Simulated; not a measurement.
# Se4Y2Rb2, PBE: a self-consistent calculation at fixed positions

Program: an electronic-structure code (development build), plane waves with its own PAW datasets. The cell is a slab in vacuum. It was generated, and needn't be a real material.

## Input

Lengths are in Å, energies in eV and positions fractional. Keys for the starting density, mixing and convergence are left out.

```yaml
crystal:
  lattice:
    - [4.281224, 0.0, 0.0]
    - [-2.15105, 3.696884, 0.0]
    - [0.0, 0.0, 29.90911726]
  atoms:
    - { symbol: Se, position: [0.188269, 0.794456, 0.2666853] }
    - { symbol: Se, position: [0.882747, 0.145153, 0.53039162] }
    - { symbol: Se, position: [0.542782, 0.467373, 0.42050972] }
    - { symbol: Se, position: [0.212898, 0.820007, 0.67860389] }
    - { symbol: "Y", position: [0.207155, 0.801299, 0.47518296] }
    - { symbol: "Y", position: [0.879899, 0.114651, 0.7333147] }
    - { symbol: Rb, position: [0.851505, 0.113451, 0.34442029] }
    - { symbol: Rb, position: [0.549423, 0.447422, 0.6050635] }
kpoints:
  mp_grid: { grid: [5, 5, 1], shift: [0.0, 0.0, 0.0] }
magnetization:
  spin_polarized: false
scf:
  occupations: { method: fermi_dirac }
hamiltonian:
  pseudopotentials: { kind: paw }
  xc: pbe
basis:
  ecutwfc: 420
efield:
  axis: 3
  dipole_correction: true
```

## Result

- Free energy: -36116.3935 eV per cell, -4514.5492 eV per atom (its zero depends on the PAW datasets)
- Energy extrapolated to zero smearing: -36116.2599 eV per cell
- Valence electrons: 104
- k-points at the start of the run: 13
- Spin: not polarised

Electrons near each atom are the smooth valence density's integral over a sphere (radii in Å: Se 1.40, Y 1.40, Rb 1.40). The spheres may overlap, only waves up to 11 Å⁻¹ are summed, and the values aren't ionic charges.

| Atom | Electrons |
|---|---|
| Se 1 | 14.59 |
| Se 2 | 15.09 |
| Se 3 | 15.08 |
| Se 4 | 15.06 |
| Y 5 | 8.68 |
| Y 6 | 8.65 |
| Rb 7 | 7.48 |
| Rb 8 | 7.49 |

Long-wave Fourier components of the smooth valence density, as its integral over the cell times exp(-iG·r), in electrons:

| h k l | d, Å | Re | Im |
|---|---|---|---|
| 0 0 1 | 29.909 | -62.1 | 1.09 |
| 0 0 2 | 14.955 | -3.41 | -1.01 |
| 0 0 3 | 9.970 | 11.1 | -4.03 |
| 0 0 4 | 7.477 | 18.8 | 12.1 |
| 0 0 5 | 5.982 | -20.0 | -11.0 |
| 0 0 6 | 4.985 | -6.76 | -4.85 |
| 0 0 7 | 4.273 | 15.2 | 19.5 |
| 0 0 8 | 3.739 | -1.43 | -15.6 |
| 1 -1 0 | 3.709 | -9.99 | -3.81 |
| 1 0 0 | 3.700 | 9.01 | -7.71 |
| 0 1 0 | 3.697 | 9.73 | 7.35 |
| 1 -1 1 | 3.681 | -7.54 | -0.86 |
| 1 -1 -1 | 3.681 | 4.59 | -0.44 |
| 1 0 1 | 3.672 | -3.36 | 1.27 |

This state isn't known to be the ground state.
